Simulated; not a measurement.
# Ba2CdN2, PBE: a self-consistent calculation at fixed positions

Program: an electronic-structure code (development build), plane waves with its own PAW datasets. The cell is disordered. It was generated, and needn't be a real material.

## Input

Lengths are in Å, energies in eV and positions fractional. Keys for the starting density, mixing and convergence are left out.

```yaml
crystal:
  lattice:
    - [5.227491, 0.176227, 0.680327]
    - [0.716198, 5.441447, 0.984176]
    - [0.332763, -0.305361, 4.457952]
  atoms:
    - { symbol: Ba, position: [0.399113, 0.954984, 0.191163] }
    - { symbol: Ba, position: [0.976972, 0.616627, 0.756665] }
    - { symbol: Cd, position: [0.558687, 0.320315, 0.603138] }
    - { symbol: "N", position: [0.909821, 0.236175, 0.204321] }
    - { symbol: "N", position: [0.308243, 0.461508, 0.177178] }
kpoints:
  mp_grid: { grid: [4, 4, 4], shift: [0.0, 0.5, 0.5] }
magnetization:
  spin_polarized: false
scf:
  occupations: { method: fermi_dirac }
  lower_state_search: "off"
hamiltonian:
  pseudopotentials: { kind: paw }
  xc: pbe
basis:
  ecutwfc: 420
```

## Result

- Free energy: -20919.0532 eV per cell, -4183.8106 eV per atom (its zero depends on the PAW datasets)
- Energy extrapolated to zero smearing: -20918.9952 eV per cell
- Valence electrons: 50
- k-points at the start of the run: 32
- Spin: not polarised

Electrons near each atom are the smooth valence density's integral over a sphere (radii in Å: Ba 1.40, Cd 1.40, N 1.02). The spheres may overlap, only waves up to 11 Å⁻¹ are summed, and the values aren't ionic charges.

| Atom | Electrons |
|---|---|
| Ba 1 | 7.43 |
| Ba 2 | 7.40 |
| Cd 3 | 18.75 |
| N 4 | 4.42 |
| N 5 | 4.46 |

Long-wave Fourier components of the smooth valence density, as its integral over the cell times exp(-iG·r), in electrons:

| h k l | d, Å | Re | Im |
|---|---|---|---|
| 0 1 0 | 5.462 | -10.1 | -15.1 |
| 1 0 0 | 5.099 | -12.6 | 1.39 |
| 0 0 1 | 4.375 | -7.48 | 2.13 |
| 1 1 0 | 4.074 | 6.95 | 10.5 |
| 1 0 1 | 3.667 | 2.46 | -8.71 |
| 0 1 1 | 3.566 | 6.63 | 1.62 |
| 1 -1 0 | 3.456 | -5.39 | -12.8 |
| 1 1 1 | 3.352 | -19.3 | -5.64 |
| 0 1 -1 | 3.281 | 2.66 | 16.6 |
| 1 0 -1 | 3.056 | 16.1 | -2.30 |
| 1 -1 1 | 2.809 | 12.7 | 12.8 |
| 0 2 0 | 2.731 | -5.56 | 9.19 |
| 1 1 -1 | 2.712 | 1.28 | -9.55 |
| 1 -1 -1 | 2.624 | -14.5 | 10.1 |

This state isn't known to be the ground state.
